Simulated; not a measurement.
# CI4, a composed functional: a self-consistent calculation at fixed positions

Program: an electronic-structure code (development build), plane waves with its own PAW datasets. The system is an isolated atom, molecule or cluster in a periodic box.

## Input

Lengths are in Å, energies in eV and positions fractional. Keys for the starting density, mixing and convergence are left out.

```yaml
crystal:
  lattice:
    - [10.650248, 0.0, 0.0]
    - [0.0, 10.512262, 0.0]
    - [0.0, 0.0, 10.657231]
  atoms:
    - { symbol: C, position: [0.512964599, 0.50758802, 0.484247544] }
    - { symbol: I, position: [0.475757938, 0.594130406, 0.641723515] }
    - { symbol: I, position: [0.641488604, 0.363217287, 0.505951784] }
    - { symbol: I, position: [0.580201622, 0.636782713, 0.358276485] }
    - { symbol: I, position: [0.358511396, 0.42704473, 0.407295508] }
kpoints:
  mp_grid: { grid: [1, 1, 1], shift: [0.0, 0.0, 0.0] }
magnetization:
  spin_polarized: false
scf:
  occupations: { method: fermi_dirac }
  lower_state_search: "off"
hamiltonian:
  pseudopotentials: { kind: paw }
  xc: { exchange: slater, correlation: vwn5 }
basis:
  ecutwfc: 420
```

## Result

- Free energy: -29664.1532 eV per cell, -5932.8306 eV per atom (its zero depends on the PAW datasets)
- Energy extrapolated to zero smearing: -29664.1532 eV per cell
- Valence electrons: 72
- k-points at the start of the run: 1
- Spin: not polarised

Electrons near each atom are the smooth valence density's integral over a sphere (radii in Å: C 1.06, I 1.40). The spheres may overlap, only waves up to 11 Å⁻¹ are summed, and the values aren't ionic charges.

| Atom | Electrons |
|---|---|
| C 1 | 4.13 |
| I 2 | 15.32 |
| I 3 | 15.21 |
| I 4 | 15.23 |
| I 5 | 15.25 |

Long-wave Fourier components of the smooth valence density, as its integral over the cell times exp(-iG·r), in electrons:

| h k l | d, Å | Re | Im |
|---|---|---|---|
| 0 0 1 | 10.657 | -53.8 | -8.66 |
| 1 0 0 | 10.650 | -54.3 | 5.65 |
| 0 1 0 | 10.512 | -52.8 | 2.02 |
| 1 0 1 | 7.533 | 40.1 | -1.40 |
| 1 0 -1 | 7.533 | 38.9 | -9.47 |
| 0 1 1 | 7.484 | 38.6 | 9.80 |
| 0 1 -1 | 7.484 | 40.4 | -1.13 |
| 1 1 0 | 7.482 | 39.5 | -7.46 |
| 1 -1 0 | 7.482 | 40.6 | 6.76 |
| 1 1 1 | 6.123 | -29.5 | 8.16 |
| 1 1 -1 | 6.123 | -32.5 | -4.35 |
| 1 -1 1 | 6.123 | -27.3 | -10.0 |
| 1 -1 -1 | 6.123 | -27.5 | 9.99 |
| 0 0 2 | 5.329 | 16.9 | 12.4 |

This state isn't known to be the ground state.
